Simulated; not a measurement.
# Bi2P2Co8, PBE: a self-consistent calculation at fixed positions

Program: an electronic-structure code (development build), plane waves with its own PAW datasets. The cell is disordered. It was generated, and needn't be a real material.

## Input

Lengths are in Å, energies in eV and positions fractional. Keys for the starting density, mixing and convergence are left out.

```yaml
crystal:
  lattice:
    - [6.039705, -0.515665, 0.086194]
    - [-0.995976, 6.872798, 0.052419]
    - [0.956838, -0.511008, 5.076899]
  atoms:
    - { symbol: Bi, position: [0.227765, 0.760073, 0.970225] }
    - { symbol: Bi, position: [0.949354, 0.017796, 0.267002] }
    - { symbol: P, position: [0.518618, 0.009734, 0.291379] }
    - { symbol: P, position: [0.379447, 0.680134, 0.372584] }
    - { symbol: Co, position: [0.724058, 0.313512, 0.517896] }
    - { symbol: Co, position: [0.755632, 0.649606, 0.007121] }
    - { symbol: Co, position: [0.94303, 0.685828, 0.510323] }
    - { symbol: Co, position: [0.758669, 0.09506, 0.863911] }
    - { symbol: Co, position: [0.286281, 0.325076, 0.374239] }
    - { symbol: Co, position: [0.201275, 0.033906, 0.663436] }
    - { symbol: Co, position: [0.998955, 0.392266, 0.098393] }
    - { symbol: Co, position: [0.402485, 0.431632, 0.832729] }
kpoints:
  mp_grid: { grid: [3, 3, 4], shift: [0.5, 0.5, 0.5] }
magnetization:
  spin_polarized: false
scf:
  occupations: { method: fermi_dirac }
  lower_state_search: "off"
hamiltonian:
  pseudopotentials: { kind: paw }
  xc: pbe
basis:
  ecutwfc: 420
```

## Result

- Free energy: -67301.7230 eV per cell, -5608.4769 eV per atom (its zero depends on the PAW datasets)
- Energy extrapolated to zero smearing: -67301.2075 eV per cell
- Valence electrons: 176
- k-points at the start of the run: 18
- Spin: not polarised

Electrons near each atom are the smooth valence density's integral over a sphere (radii in Å: Bi 1.40, P 1.39, Co 1.39). The spheres may overlap, only waves up to 11 Å⁻¹ are summed, and the values aren't ionic charges.

| Atom | Electrons |
|---|---|
| Bi 1 | 13.03 |
| Bi 2 | 13.03 |
| P 3 | 4.67 |
| P 4 | 4.52 |
| Co 5 | 16.41 |
| Co 6 | 16.30 |
| Co 7 | 16.31 |
| Co 8 | 16.30 |
| Co 9 | 16.40 |
| Co 10 | 16.42 |
| Co 11 | 16.49 |
| Co 12 | 16.34 |

Long-wave Fourier components of the smooth valence density, as its integral over the cell times exp(-iG·r), in electrons:

| h k l | d, Å | Re | Im |
|---|---|---|---|
| 0 1 0 | 6.745 | -11.2 | -15.4 |
| 1 0 0 | 5.802 | 24.3 | 2.57 |
| 0 0 1 | 5.067 | 3.13 | 4.83 |
| 1 -1 0 | 4.938 | 10.5 | -11.0 |
| 1 0 1 | 4.224 | -0.61 | -8.18 |
| 0 1 -1 | 4.201 | -7.49 | 7.00 |
| 1 1 0 | 4.005 | 7.30 | 10.9 |
| 1 -1 1 | 3.982 | 8.63 | 28.6 |
| 0 1 1 | 3.916 | -8.63 | 22.8 |
| 1 0 -1 | 3.507 | -2.64 | 24.0 |
| 0 2 0 | 3.373 | -1.16 | 0.44 |
| 1 1 1 | 3.280 | -5.56 | 14.7 |
| 1 -2 0 | 3.223 | -30.0 | 2.92 |
| 1 -1 -1 | 3.213 | -17.5 | 27.1 |

This state isn't known to be the ground state.
